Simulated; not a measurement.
# Na4HgP2, PBE: a self-consistent calculation at fixed positions

Program: an electronic-structure code (development build), plane waves with its own PAW datasets. The cell matches entry 7222946 of the Crystallography Open Database, at 1.039 times its volume per atom.

## Input

Lengths are in Å, energies in eV and positions fractional. Keys for the starting density, mixing and convergence are left out.

```yaml
crystal:
  lattice:
    - [5.072004, 0.0, 0.0]
    - [-2.536002, 4.392489, 0.0]
    - [0.0, -2.928323, 8.590737]
  atoms:
    - { symbol: Na, position: [0.2075, 0.415, 0.6225] }
    - { symbol: Na, position: [0.7925, 0.585, 0.3775] }
    - { symbol: Hg, position: [0.0, 0.0, 0.0] }
    - { symbol: P, position: [0.0933, 0.1866, 0.2799] }
    - { symbol: P, position: [0.9067, 0.8134, 0.7201] }
    - { symbol: Na, position: [0.4019, 0.8038, 0.2057] }
    - { symbol: Na, position: [0.5981, 0.1962, 0.7943] }
kpoints:
  mp_grid: { grid: [4, 4, 2], shift: [0.0, 0.0, 0.5] }
magnetization:
  spin_polarized: false
scf:
  occupations: { method: fermi_dirac }
  lower_state_search: "off"
hamiltonian:
  pseudopotentials: { kind: paw }
  xc: pbe
basis:
  ecutwfc: 420
```

## Result

- Free energy: -21273.0903 eV per cell, -3039.0129 eV per atom (its zero depends on the PAW datasets)
- Energy extrapolated to zero smearing: -21273.0896 eV per cell
- Valence electrons: 66
- k-points at the start of the run: 10
- Spin: not polarised

Electrons near each atom are the smooth valence density's integral over a sphere (radii in Å: Na 1.40, Hg 1.40, P 1.39). The spheres may overlap, only waves up to 11 Å⁻¹ are summed, and the values aren't ionic charges.

| Atom | Electrons |
|---|---|
| Na 1 | 8.25 |
| Na 2 | 8.25 |
| Hg 3 | 18.72 |
| P 4 | 4.43 |
| P 5 | 4.43 |
| Na 6 | 8.26 |
| Na 7 | 8.26 |

Long-wave Fourier components of the smooth valence density, as its integral over the cell times exp(-iG·r), in electrons:

| h k l | d, Å | Re | Im |
|---|---|---|---|
| 0 0 1 | 8.591 | 9.45 | 0.00 |
| 0 1 -1 | 4.330 | 12.8 | 0.00 |
| 1 0 0 | 4.330 | 12.8 | 0.00 |
| 1 -1 0 | 4.330 | 12.8 | 0.00 |
| 0 0 2 | 4.295 | -2.91 | 0.00 |
| 0 1 0 | 4.158 | 9.95 | 0.00 |
| 1 0 -1 | 4.158 | 9.95 | 0.00 |
| 1 -1 1 | 4.158 | 9.95 | 0.00 |
| 0 1 -2 | 3.629 | 6.44 | 0.00 |
| 1 0 1 | 3.629 | 6.44 | 0.00 |
| 1 -1 -1 | 3.629 | 6.44 | 0.00 |
| 0 1 1 | 3.343 | 36.5 | 0.00 |
| 1 0 -2 | 3.343 | 36.4 | 0.00 |
| 1 -1 2 | 3.343 | 36.4 | 0.00 |

This state isn't known to be the ground state.
